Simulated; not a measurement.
# Sc4Pt6Si4, a composed functional: a self-consistent calculation at fixed positions

Program: an electronic-structure code (development build), plane waves with its own PAW datasets. The cell is disordered. It was generated, and needn't be a real material.

## Input

Lengths are in Å, energies in eV and positions fractional. Keys for the starting density, mixing and convergence are left out.

```yaml
crystal:
  lattice:
    - [5.36135, -0.294344, 0.983386]
    - [0.437624, 7.838349, 0.348409]
    - [-3.571115, -1.286836, 5.0281]
  atoms:
    - { symbol: Sc, position: [0.032847, 0.827869, 0.977225] }
    - { symbol: Sc, position: [0.098071, 0.611548, 0.562279] }
    - { symbol: Sc, position: [0.488329, 0.072366, 0.32273] }
    - { symbol: Sc, position: [0.568636, 0.746061, 0.504445] }
    - { symbol: Pt, position: [0.982943, 0.260308, 0.510305] }
    - { symbol: Pt, position: [0.11331, 0.237965, 0.013595] }
    - { symbol: Pt, position: [0.914873, 0.524577, 0.072569] }
    - { symbol: Pt, position: [0.519689, 0.41137, 0.565095] }
    - { symbol: Pt, position: [0.597645, 0.765859, 0.08058] }
    - { symbol: Pt, position: [0.370875, 0.033568, 0.698126] }
    - { symbol: Si, position: [0.91786, 0.015081, 0.661958] }
    - { symbol: Si, position: [0.40792, 0.341189, 0.865018] }
    - { symbol: Si, position: [0.788004, 0.093121, 0.095141] }
    - { symbol: Si, position: [0.632947, 0.455258, 0.253222] }
kpoints:
  mp_grid: { grid: [4, 3, 3], shift: [0.5, 0.5, 0.5] }
magnetization:
  spin_polarized: false
scf:
  occupations: { method: fermi_dirac, width: 0.0104 }
  lower_state_search: "off"
hamiltonian:
  pseudopotentials: { kind: paw }
  xc: { exchange: { slater: 0.55, rpw86: 0.45 }, correlation: pbesol }
basis:
  ecutwfc: 420
```

## Result

- Free energy: -85153.9445 eV per cell, -6082.4246 eV per atom (its zero depends on the PAW datasets)
- Energy extrapolated to zero smearing: -85153.9431 eV per cell
- Valence electrons: 168
- k-points at the start of the run: 18
- Spin: not polarised

Electrons near each atom are the smooth valence density's integral over a sphere (radii in Å: Sc 1.40, Pt 1.40, Si 1.40). The spheres may overlap, only waves up to 11 Å⁻¹ are summed, and the values aren't ionic charges.

| Atom | Electrons |
|---|---|
| Sc 1 | 9.78 |
| Sc 2 | 9.66 |
| Sc 3 | 9.90 |
| Sc 4 | 9.81 |
| Pt 5 | 17.21 |
| Pt 6 | 17.28 |
| Pt 7 | 17.16 |
| Pt 8 | 17.14 |
| Pt 9 | 16.99 |
| Pt 10 | 17.13 |
| Si 11 | 3.87 |
| Si 12 | 4.00 |
| Si 13 | 3.60 |
| Si 14 | 3.90 |

Long-wave Fourier components of the smooth valence density, as its integral over the cell times exp(-iG·r), in electrons:

| h k l | d, Å | Re | Im |
|---|---|---|---|
| 0 1 0 | 7.675 | -5.57 | -11.3 |
| 0 0 1 | 5.635 | -1.73 | 3.04 |
| 0 1 -1 | 5.093 | -3.79 | 8.52 |
| 1 0 0 | 4.982 | -0.32 | -0.43 |
| 1 0 -1 | 4.840 | 5.01 | 6.77 |
| 1 -1 0 | 4.340 | 1.90 | 1.40 |
| 1 1 -1 | 4.307 | -16.6 | -17.5 |
| 0 1 1 | 4.138 | 10.1 | 22.2 |
| 1 1 0 | 4.035 | -30.1 | -29.0 |
| 1 -1 -1 | 3.910 | -3.15 | -4.96 |
| 0 2 0 | 3.838 | -11.0 | -2.15 |
| 0 2 -1 | 3.545 | -4.87 | -6.86 |
| 1 2 -1 | 3.177 | 12.8 | 38.4 |
| 1 -2 0 | 3.165 | -6.33 | 5.39 |

This state isn't known to be the ground state.
